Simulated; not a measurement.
# SnZn3Ir2I4, r2SCAN: a self-consistent calculation at fixed positions

Program: an electronic-structure code (development build), plane waves with its own PAW datasets. The cell is a stack of two films. It was generated, and needn't be a real material.

## Input

Lengths are in Å, energies in eV and positions fractional. Keys for the starting density, mixing and convergence are left out.

```yaml
crystal:
  lattice:
    - [4.342369, -0.047094, 0.017876]
    - [-2.211969, 3.715043, -0.052862]
    - [0.06948, -0.197132, 16.658918]
  atoms:
    - { symbol: Sn, position: [0.452832, 0.419415, 0.143432] }
    - { symbol: Zn, position: [0.127792, 0.762562, 0.032779] }
    - { symbol: Ir, position: [0.874947, 0.138427, 0.073789] }
    - { symbol: Ir, position: [0.084845, 0.76649, 0.203066] }
    - { symbol: Zn, position: [0.838935, 0.139424, 0.431005] }
    - { symbol: Zn, position: [0.897636, 0.114353, 0.806338] }
    - { symbol: I, position: [0.127049, 0.810125, 0.524698] }
    - { symbol: I, position: [0.155526, 0.786173, 0.891581] }
    - { symbol: I, position: [0.483992, 0.445067, 0.345241] }
    - { symbol: I, position: [0.509072, 0.496352, 0.693731] }
kpoints:
  mp_grid: { grid: [5, 5, 1], shift: [0.0, 0.5, 0.5] }
magnetization:
  spin_polarized: false
scf:
  occupations: { method: fermi_dirac }
  lower_state_search: "off"
hamiltonian:
  pseudopotentials: { kind: paw }
  xc: r2scan
basis:
  ecutwfc: 500
```

## Result

- Free energy: -70023.1251 eV per cell, -7002.3125 eV per atom (its zero depends on the PAW datasets)
- Energy extrapolated to zero smearing: -70023.0518 eV per cell
- Valence electrons: 152
- k-points at the start of the run: 13
- Spin: not polarised

Electrons near each atom are the smooth valence density's integral over a sphere (radii in Å: Sn 1.40, Zn 1.40, Ir 1.40, I 1.40). The spheres may overlap, only waves up to 11 Å⁻¹ are summed, and the values aren't ionic charges.

| Atom | Electrons |
|---|---|
| Sn 1 | 12.52 |
| Zn 2 | 11.67 |
| Ir 3 | 16.08 |
| Ir 4 | 15.85 |
| Zn 5 | 10.95 |
| Zn 6 | 10.91 |
| I 7 | 15.09 |
| I 8 | 15.19 |
| I 9 | 15.05 |
| I 10 | 15.06 |

Long-wave Fourier components of the smooth valence density, as its integral over the cell times exp(-iG·r), in electrons:

| h k l | d, Å | Re | Im |
|---|---|---|---|
| 0 0 1 | 16.655 | 14.5 | -15.5 |
| 0 0 2 | 8.328 | 3.07 | -7.75 |
| 0 0 3 | 5.552 | -15.3 | -22.6 |
| 0 0 4 | 4.164 | -9.78 | -1.31 |
| 1 -1 0 | 3.778 | 6.78 | -13.5 |
| 1 0 0 | 3.707 | 19.8 | -12.5 |
| 1 -1 1 | 3.700 | -18.4 | -1.56 |
| 0 1 0 | 3.690 | -1.76 | 12.4 |
| 1 -1 -1 | 3.670 | -4.09 | 2.51 |
| 1 0 -1 | 3.622 | 18.4 | -7.54 |
| 0 1 -1 | 3.621 | 11.5 | 0.08 |
| 1 0 1 | 3.615 | 15.3 | -5.38 |
| 0 1 1 | 3.585 | 4.03 | 12.3 |
| 1 -1 2 | 3.465 | -32.6 | -8.47 |

This state isn't known to be the ground state.
